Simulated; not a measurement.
# Cl6TeK2, r2SCAN: a self-consistent calculation at fixed positions

Program: an electronic-structure code (development build), plane waves with its own PAW datasets. The cell is a known structure type with other elements put in, then strained and with its atoms displaced. It was generated, and needn't be a real material.

## Input

Lengths are in Å, energies in eV and positions fractional. Keys for the starting density, mixing and convergence are left out.

```yaml
crystal:
  lattice:
    - [0.005345, 5.25805, 5.263489]
    - [5.260895, -0.008725, 5.277559]
    - [5.242602, 5.253827, 0.009567]
  atoms:
    - { symbol: Cl, position: [0.746634, 0.252365, 0.246961] }
    - { symbol: Cl, position: [0.269363, 0.743028, 0.256948] }
    - { symbol: Cl, position: [0.242141, 0.767081, 0.70066] }
    - { symbol: Cl, position: [0.708297, 0.256191, 0.763381] }
    - { symbol: Cl, position: [0.247138, 0.200672, 0.787626] }
    - { symbol: Cl, position: [0.713256, 0.768085, 0.238013] }
    - { symbol: Te, position: [0.975701, 0.97886, 0.051794] }
    - { symbol: K, position: [0.276358, 0.226101, 0.247818] }
    - { symbol: K, position: [0.731448, 0.715364, 0.773867] }
kpoints:
  mp_grid: { grid: [3, 3, 3], shift: [0.5, 0.5, 0.5] }
magnetization:
  spin_polarized: false
scf:
  occupations: { method: cold, width: 0.0127 }
  lower_state_search: "off"
hamiltonian:
  pseudopotentials: { kind: paw }
  xc: r2scan
basis:
  ecutwfc: 500
```

## Result

- Free energy: -16592.6904 eV per cell, -1843.6323 eV per atom (its zero depends on the PAW datasets)
- Energy extrapolated to zero smearing: -16592.6904 eV per cell
- Valence electrons: 76
- k-points at the start of the run: 14
- Spin: not polarised

Electrons near each atom are the smooth valence density's integral over a sphere (radii in Å: Cl 1.28, Te 1.40, K 1.40). The spheres may overlap, only waves up to 11 Å⁻¹ are summed, and the values aren't ionic charges.

| Atom | Electrons |
|---|---|
| Cl 1 | 6.17 |
| Cl 2 | 6.13 |
| Cl 3 | 6.12 |
| Cl 4 | 6.12 |
| Cl 5 | 6.16 |
| Cl 6 | 6.18 |
| Te 7 | 13.68 |
| K 8 | 7.77 |
| K 9 | 7.77 |

Long-wave Fourier components of the smooth valence density, as its integral over the cell times exp(-iG·r), in electrons:

| h k l | d, Å | Re | Im |
|---|---|---|---|
| 0 1 0 | 6.088 | 15.4 | 1.89 |
| 1 1 1 | 6.074 | 11.2 | -0.47 |
| 1 0 0 | 6.066 | 7.76 | 1.64 |
| 0 0 1 | 6.059 | 14.3 | -4.47 |
| 1 1 0 | 5.266 | 10.1 | -0.59 |
| 1 0 1 | 5.260 | 9.23 | 1.77 |
| 0 1 1 | 5.249 | 9.89 | -5.75 |
| 1 2 1 | 3.726 | 13.3 | 1.49 |
| 0 1 -1 | 3.723 | 12.3 | 3.63 |
| 1 -1 0 | 3.720 | 12.9 | -3.50 |
| 2 1 1 | 3.720 | 13.6 | 0.47 |
| 1 1 2 | 3.711 | 13.2 | -5.20 |
| 1 0 -1 | 3.709 | 12.0 | 5.95 |
| 1 2 0 | 3.179 | 9.97 | 3.88 |

This state isn't known to be the ground state.
